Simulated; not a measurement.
# Pd2F4, a composed functional: a self-consistent calculation at fixed positions

Program: an electronic-structure code (development build), plane waves with its own PAW datasets. The cell matches entry 2310524 of the Crystallography Open Database, at 1.018 times its volume per atom.

## Input

Lengths are in Å, energies in eV and positions fractional. Keys for the starting density, mixing and convergence are left out.

```yaml
crystal:
  lattice:
    - [4.985224, 0.0, 0.0]
    - [0.0, 4.985224, 0.0]
    - [0.0, 0.0, 3.408984]
  atoms:
    - { symbol: Pd, position: [0.0, 0.0, 0.0] }
    - { symbol: Pd, position: [0.5, 0.5, 0.5] }
    - { symbol: F, position: [0.31, 0.31, 0.0] }
    - { symbol: F, position: [0.19, 0.81, 0.5] }
    - { symbol: F, position: [0.69, 0.69, 0.0] }
    - { symbol: F, position: [0.81, 0.19, 0.5] }
kpoints:
  mp_grid: { grid: [2, 2, 4], shift: [0, 0, 0] }
magnetization:
  spin_polarized: false
scf:
  occupations: { method: fermi_dirac }
hamiltonian:
  pseudopotentials: { kind: paw }
  xc: { exchange: pbesol, correlation: pbesol, exx: { coeff: 0.108 } }
basis:
  ecutwfc: 420
```

## Result

The hybrid ran on the mesh above. Its free energy and density were then corrected to a 4×4×5 mesh, by adding the change that a PBEsol run showed between the two meshes.

- Free energy: -17030.9871 eV per cell, -2838.4978 eV per atom (its zero depends on the PAW datasets)
- Valence electrons: 64
- k-points at the start of the run: 9
- Spin: not polarised

Electrons near each atom are the smooth valence density's integral over a sphere (radii in Å: Pd 1.40, F 0.96). The spheres may overlap, only waves up to 11 Å⁻¹ are summed, and the values aren't ionic charges.

| Atom | Electrons |
|---|---|
| Pd 1 | 17.00 |
| Pd 2 | 17.00 |
| F 3 | 6.65 |
| F 4 | 6.65 |
| F 5 | 6.65 |
| F 6 | 6.65 |

Long-wave Fourier components of the smooth valence density, as its integral over the cell times exp(-iG·r), in electrons:

| h k l | d, Å | Re | Im |
|---|---|---|---|
| 1 1 0 | 3.525 | 28.7 | 0.00 |
| 1 -1 0 | 3.525 | 28.7 | 0.00 |
| 0 1 1 | 2.814 | 14.3 | 0.00 |
| 0 1 -1 | 2.814 | 14.3 | 0.00 |
| 1 0 1 | 2.814 | 14.3 | 0.00 |
| 1 0 -1 | 2.814 | 14.3 | 0.00 |
| 0 2 0 | 2.493 | 5.58 | 0.00 |
| 2 0 0 | 2.493 | 5.58 | 0.00 |
| 1 1 1 | 2.450 | -16.5 | 0.00 |
| 1 1 -1 | 2.450 | -16.5 | 0.00 |
| 1 -1 1 | 2.450 | 16.5 | 0.00 |
| 1 -1 -1 | 2.450 | 16.5 | 0.00 |
| 1 2 0 | 2.229 | 11.2 | 0.00 |
| 1 -2 0 | 2.229 | -11.2 | 0.00 |

This state isn't known to be the ground state.
